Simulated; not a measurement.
# Ta2Al2O8, r2SCAN with spin-orbit coupling: a self-consistent calculation at fixed positions

Program: an electronic-structure code (development build), plane waves with its own PAW datasets. The cell matches entry 2002498 of the Crystallography Open Database, at 1.016 times its volume per atom.

## Input

Lengths are in Å, energies in eV and positions fractional. Keys for the starting density, mixing and convergence are left out.

```yaml
crystal:
  lattice:
    - [0.0, 3.796279, 0.0]
    - [6.100086, -1.89814, 0.0]
    - [1.975553, 0.0, -6.175328]
  atoms:
    - { symbol: Ta, position: [0.1055, 0.211, 0.7673] }
    - { symbol: Ta, position: [0.8945, 0.789, 0.2327] }
    - { symbol: Al, position: [0.1996, 0.3992, 0.1824] }
    - { symbol: Al, position: [0.8004, 0.6008, 0.8176] }
    - { symbol: O, position: [0.141, 0.282, 0.474] }
    - { symbol: O, position: [0.859, 0.718, 0.526] }
    - { symbol: O, position: [0.262, 0.524, 0.86] }
    - { symbol: O, position: [0.738, 0.476, 0.14] }
    - { symbol: O, position: [0.058, 0.116, 0.134] }
    - { symbol: O, position: [0.942, 0.884, 0.866] }
    - { symbol: O, position: [0.64, 0.28, 0.8] }
    - { symbol: O, position: [0.36, 0.72, 0.2] }
kpoints:
  mp_grid: { grid: [5, 3, 3], shift: [0.0, 0.5, 0.5] }
magnetization:
  noncollinear: true
  spin_orbit: true
scf:
  occupations: { method: fermi_dirac }
hamiltonian:
  pseudopotentials: { kind: paw_fr }
  xc: r2scan
basis:
  ecutwfc: 500
```

## Result

- Free energy: -25487.3367 eV per cell, -2123.9447 eV per atom (its zero depends on the PAW datasets)
- Energy extrapolated to zero smearing: -25487.3367 eV per cell
- Valence electrons: 80
- k-points at the start of the run: 23
- Spin: spinor wavefunctions, with every site's spin moment under 0.01 μB

Electrons near each atom are the smooth valence density's integral over a sphere (radii in Å: Ta 1.40, Al 1.40, O 0.95). The spheres may overlap, only waves up to 11 Å⁻¹ are summed, and the values aren't ionic charges.

| Atom | Electrons |
|---|---|
| Ta 1 | 11.98 |
| Ta 2 | 11.98 |
| Al 3 | 3.65 |
| Al 4 | 3.65 |
| O 5 | 5.86 |
| O 6 | 5.86 |
| O 7 | 5.87 |
| O 8 | 5.87 |
| O 9 | 5.87 |
| O 10 | 5.87 |
| O 11 | 5.90 |
| O 12 | 5.90 |

Long-wave Fourier components of the smooth valence density, as the integral over the cell of the density times exp(-iG·r), in electrons:

| h k l | d, Å | Re | Im |
|---|---|---|---|
| 0 0 1 | 6.175 | 10.9 | 0.00 |
| 0 1 0 | 5.810 | -5.01 | 0.00 |
| 0 1 1 | 5.073 | 18.2 | 0.00 |
| 0 1 -1 | 3.705 | -15.8 | 0.00 |
| 1 0 0 | 3.609 | 21.1 | 0.00 |
| 1 -1 0 | 3.609 | 21.1 | 0.00 |
| 1 0 1 | 3.253 | 3.15 | 0.00 |
| 1 -1 -1 | 3.253 | 3.15 | 0.00 |
| 0 1 2 | 3.154 | 1.05 | 0.00 |
| 0 0 2 | 3.088 | -14.8 | 0.00 |
| 0 2 1 | 3.005 | 10.2 | 0.00 |
| 1 0 -1 | 2.995 | -5.01 | 0.00 |
| 1 -1 1 | 2.995 | -5.01 | 0.00 |
| 0 2 0 | 2.905 | -17.7 | 0.00 |

This state isn't known to be the ground state.
